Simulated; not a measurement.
# Cu2O2, a composed functional: a self-consistent calculation at fixed positions

Program: an electronic-structure code (development build), plane waves with its own PAW datasets. The cell is a known structure type with other elements put in, at an estimated volume. It was generated, and needn't be a real material.

## Input

Lengths are in Å, energies in eV and positions fractional. Keys for the starting density, mixing and convergence are left out.

```yaml
crystal:
  lattice:
    - [3.24382, 0.0, 0.0]
    - [0.0, 3.24382, 0.0]
    - [0.0, 0.0, 4.133808]
  atoms:
    - { symbol: Cu, position: [0.5, 0.0, 0.2369], spin: 1.0 }
    - { symbol: Cu, position: [0.0, 0.5, 0.7631], spin: -1.0 }
    - { symbol: O, position: [0.0, 0.0, 0.0] }
    - { symbol: O, position: [0.5, 0.5, 0.0] }
kpoints:
  mp_grid: { grid: [6, 6, 4], shift: [0, 0, 0] }
magnetization:
  spin_polarized: true
scf:
  occupations: { method: fermi_dirac, width: 0.0194 }
hamiltonian:
  pseudopotentials: { kind: paw }
  xc: { preset: r2scan0, exx: 0.264 }
basis:
  ecutwfc: 500
```

## Result

- Free energy: -14387.7111 eV per cell, -3596.9278 eV per atom (its zero depends on the PAW datasets)
- Energy extrapolated to zero smearing: -14387.7109 eV per cell
- Valence electrons: 50
- k-points at the start of the run: 30
- Spin: collinear
- Total spin moment of the cell: about 0.1 μB

Electrons near each atom are the smooth valence density's integral over a sphere (radii in Å: Cu 1.40, O 0.95). The spheres may overlap, only waves up to 11 Å⁻¹ are summed, and the values aren't ionic charges. The spin moments are the program's own, from other spheres that don't overlap.

| Atom | Electrons | Spin moment, μB |
|---|---|---|
| Cu 1 | 19.42 | 0.64 |
| Cu 2 | 19.41 | -0.63 |
| O 3 | 5.83 | 0.07 |
| O 4 | 5.83 | 0.07 |

Long-wave Fourier components of the smooth valence density, as its integral over the cell times exp(-iG·r), in electrons:

| h k l | d, Å | Re | Im |
|---|---|---|---|
| 0 0 1 | 4.134 | 13.2 | -0.01 |
| 0 1 1 | 2.552 | 0.01 | -26.6 |
| 0 1 -1 | 2.552 | 0.01 | 26.6 |
| 1 0 1 | 2.552 | -0.01 | 26.6 |
| 1 0 -1 | 2.552 | -0.01 | -26.6 |
| 1 1 0 | 2.294 | -17.9 | 0.00 |
| 1 -1 0 | 2.294 | -17.9 | 0.00 |
| 0 0 2 | 2.067 | -16.7 | 0.01 |
| 1 1 1 | 2.006 | 4.22 | 0.01 |
| 1 1 -1 | 2.006 | 4.22 | -0.01 |
| 1 -1 1 | 2.006 | 4.22 | 0.01 |
| 1 -1 -1 | 2.006 | 4.22 | -0.01 |
| 0 1 2 | 1.743 | 0.00 | -3.29 |
| 0 1 -2 | 1.743 | 0.00 | 3.29 |

This state isn't known to be the ground state.
